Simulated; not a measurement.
# Re2ZnTe4, r2SCAN with spin-orbit coupling: a self-consistent calculation at fixed positions

Program: an electronic-structure code (development build), plane waves with its own PAW datasets. The cell is a known structure type with other elements put in, at an estimated volume. It was generated, and needn't be a real material.

## Input

Lengths are in Å, energies in eV and positions fractional. Keys for the starting density, mixing and convergence are left out.

```yaml
crystal:
  lattice:
    - [0.0, 5.924475, 0.0]
    - [5.924475, 0.0, 0.0]
    - [2.962238, 2.962238, -6.033631]
  atoms:
    - { symbol: Re, position: [0.5, 0.5, 0.0] }
    - { symbol: Zn, position: [0.0, 0.0, 0.0] }
    - { symbol: Re, position: [0.75, 0.25, 0.5] }
    - { symbol: Te, position: [0.375, 0.375, 0.75] }
    - { symbol: Te, position: [0.625, 0.125, 0.25] }
    - { symbol: Te, position: [0.875, 0.875, 0.75] }
    - { symbol: Te, position: [0.125, 0.625, 0.25] }
kpoints:
  mp_grid: { grid: [4, 4, 3], shift: [0.5, 0.5, 0.5] }
magnetization:
  noncollinear: true
  spin_orbit: true
scf:
  occupations: { method: fermi_dirac, width: 0.0406 }
hamiltonian:
  pseudopotentials: { kind: paw_fr }
  xc: r2scan
basis:
  ecutwfc: 500
```

## Result

- Free energy: -52966.4749 eV per cell, -7566.6393 eV per atom (its zero depends on the PAW datasets)
- Energy extrapolated to zero smearing: -52966.4614 eV per cell
- Valence electrons: 106
- k-points at the start of the run: 24
- Spin: spinor wavefunctions, with every site's spin moment under 0.01 μB

Electrons near each atom are the smooth valence density's integral over a sphere (radii in Å: Re 1.40, Zn 1.40, Te 1.40). The spheres may overlap, only waves up to 11 Å⁻¹ are summed, and the values aren't ionic charges.

| Atom | Electrons |
|---|---|
| Re 1 | 13.66 |
| Zn 2 | 11.39 |
| Re 3 | 13.66 |
| Te 4 | 14.27 |
| Te 5 | 14.27 |
| Te 6 | 14.27 |
| Te 7 | 14.27 |

Long-wave Fourier components of the smooth valence density, as its integral over the cell times exp(-iG·r), in electrons:

| h k l | d, Å | Re | Im |
|---|---|---|---|
| 0 0 1 | 6.034 | 10.7 | 0.00 |
| 0 1 0 | 5.318 | -1.74 | -12.2 |
| 0 1 1 | 5.318 | -1.75 | 12.2 |
| 1 0 0 | 5.318 | -1.74 | 12.2 |
| 1 0 1 | 5.318 | -1.74 | -12.2 |
| 1 1 1 | 4.189 | 9.71 | 0.00 |
| 1 -1 0 | 4.189 | 9.71 | 0.00 |
| 1 1 0 | 3.441 | 27.8 | 41.8 |
| 1 1 2 | 3.441 | 27.8 | -41.8 |
| 1 -1 1 | 3.441 | 27.7 | 41.8 |
| 1 -1 -1 | 3.441 | 27.7 | -41.8 |
| 0 1 2 | 3.328 | -0.23 | -9.06 |
| 0 1 -1 | 3.328 | -0.23 | 9.07 |
| 1 0 2 | 3.328 | -0.23 | 9.06 |

This state isn't known to be the ground state.
